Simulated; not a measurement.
# Br2O2Sc2, a composed functional: a self-consistent calculation at fixed positions

Program: an electronic-structure code (development build), plane waves with its own PAW datasets. The cell is strained, with displaced atoms. It was generated, and needn't be a real material.

## Input

Lengths are in Å, energies in eV and positions fractional. Keys for the starting density, mixing and convergence are left out.

```yaml
crystal:
  lattice:
    - [3.561427, -0.034129, -0.028834]
    - [-0.038011, 3.983954, 0.021142]
    - [-0.070654, 0.046514, 9.002457]
  atoms:
    - { symbol: Br, position: [0.247436, 0.250336, 0.16877] }
    - { symbol: Br, position: [0.752887, 0.757699, 0.832357] }
    - { symbol: O, position: [0.748174, 0.751866, 0.471458] }
    - { symbol: O, position: [0.260411, 0.250359, 0.53472] }
    - { symbol: Sc, position: [0.755097, 0.250476, 0.390196] }
    - { symbol: Sc, position: [0.242539, 0.754915, 0.607522] }
kpoints:
  mp_grid: { grid: [3, 3, 1], shift: [0, 0, 0] }
magnetization:
  spin_polarized: false
scf:
  occupations: { method: fermi_dirac }
hamiltonian:
  pseudopotentials: { kind: paw }
  xc:
    exchange: pbe
    correlation: pbe
    exx: { coeff: 0.433, omega: 0.313 }
basis:
  ecutwfc: 420
```

## Result

The hybrid ran on the mesh above. Its free energy and density were then corrected to a 5×5×2 mesh, by adding the change that a PBE run showed between the two meshes.

- Free energy: -10992.2136 eV per cell, -1832.0356 eV per atom (its zero depends on the PAW datasets)
- Valence electrons: 48
- k-points at the start of the run: 5
- Spin: not polarised

Electrons near each atom are the smooth valence density's integral over a sphere (radii in Å: Br 1.40, O 0.95, Sc 1.40). The spheres may overlap, only waves up to 11 Å⁻¹ are summed, and the values aren't ionic charges.

| Atom | Electrons |
|---|---|
| Br 1 | 6.15 |
| Br 2 | 6.15 |
| O 3 | 5.81 |
| O 4 | 5.80 |
| Sc 5 | 9.59 |
| Sc 6 | 9.66 |

Long-wave Fourier components of the smooth valence density, as the integral over the cell of the density times exp(-iG·r), in electrons:

| h k l | d, Å | Re | Im |
|---|---|---|---|
| 0 0 1 | 9.001 | -20.8 | 0.12 |
| 0 0 2 | 4.501 | 8.31 | -0.30 |
| 0 1 0 | 3.983 | 0.47 | 0.00 |
| 0 1 1 | 3.656 | -13.9 | 0.24 |
| 0 1 -1 | 3.629 | 13.6 | -0.38 |
| 1 0 0 | 3.561 | 0.29 | 0.01 |
| 1 0 -1 | 3.329 | -4.26 | 0.04 |
| 1 0 1 | 3.293 | 4.30 | 0.05 |
| 0 0 3 | 3.000 | -7.77 | 0.64 |
| 0 1 2 | 2.998 | 3.80 | 0.30 |
| 0 1 -2 | 2.968 | -3.80 | 0.42 |
| 1 0 -2 | 2.814 | 18.9 | -0.02 |
| 1 0 2 | 2.771 | -19.0 | 0.04 |
| 1 -1 0 | 2.680 | 1.78 | -0.34 |

This state isn't known to be the ground state.
